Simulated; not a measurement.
# TmSi2Ru2, PBE: a self-consistent calculation at fixed positions

Program: an electronic-structure code (development build), plane waves with its own PAW datasets. The cell is a known structure type with other elements put in, then strained and with its atoms displaced. It was generated, and needn't be a real material.

## Input

Lengths are in Å, energies in eV and positions fractional. Keys for the starting density, mixing and convergence are left out.

```yaml
crystal:
  lattice:
    - [0.068494, 4.115349, 0.066449]
    - [4.059921, 0.068494, -0.1626]
    - [2.249326, 2.01627, -4.748826]
  atoms:
    - { symbol: Tm, position: [0.996531, 0.982535, 0.994761] }
    - { symbol: Si, position: [0.402473, 0.376561, 0.234226] }
    - { symbol: Si, position: [0.579842, 0.594508, 0.786287] }
    - { symbol: Ru, position: [0.755345, 0.267096, 0.503427] }
    - { symbol: Ru, position: [0.26307, 0.710222, 0.494148] }
kpoints:
  mp_grid: { grid: [5, 5, 4], shift: [0.5, 0.5, 0.5] }
magnetization:
  spin_polarized: false
scf:
  occupations: { method: fermi_dirac }
  lower_state_search: "off"
hamiltonian:
  pseudopotentials: { kind: paw }
  xc: pbe
basis:
  ecutwfc: 420
```

## Result

- Free energy: -25943.1548 eV per cell, -5188.6310 eV per atom (its zero depends on the PAW datasets)
- Energy extrapolated to zero smearing: -25942.9309 eV per cell
- Valence electrons: 63
- k-points at the start of the run: 50
- Spin: not polarised

Electrons near each atom are the smooth valence density's integral over a sphere (radii in Å: Tm 1.40, Si 1.40, Ru 1.40). The spheres may overlap, only waves up to 11 Å⁻¹ are summed, and the values aren't ionic charges.

| Atom | Electrons |
|---|---|
| Tm 1 | 20.97 |
| Si 2 | 4.23 |
| Si 3 | 4.11 |
| Ru 4 | 15.45 |
| Ru 5 | 15.49 |

Long-wave Fourier components of the smooth valence density, as the integral over the cell of the density times exp(-iG·r), in electrons:

| h k l | d, Å | Re | Im |
|---|---|---|---|
| 0 0 1 | 4.688 | -5.82 | 0.38 |
| 0 1 1 | 3.830 | 19.6 | 2.85 |
| 1 0 0 | 3.814 | 14.0 | 0.24 |
| 1 0 1 | 3.719 | 15.1 | 1.00 |
| 0 1 0 | 3.613 | 10.6 | 1.38 |
| 1 1 1 | 2.937 | -1.25 | 2.34 |
| 1 -1 0 | 2.835 | -0.78 | 0.93 |
| 0 1 2 | 2.576 | 10.9 | 2.14 |
| 1 0 -1 | 2.530 | 15.4 | -0.17 |
| 1 1 2 | 2.528 | 29.6 | 3.21 |
| 1 -1 -1 | 2.516 | 29.7 | -3.81 |
| 1 1 0 | 2.452 | 29.4 | 2.07 |
| 1 0 2 | 2.448 | 14.8 | 1.15 |
| 0 1 -1 | 2.383 | 16.1 | 1.23 |

This state isn't known to be the ground state. Spin polarisation was switched off, and a magnetic state may lie much lower.
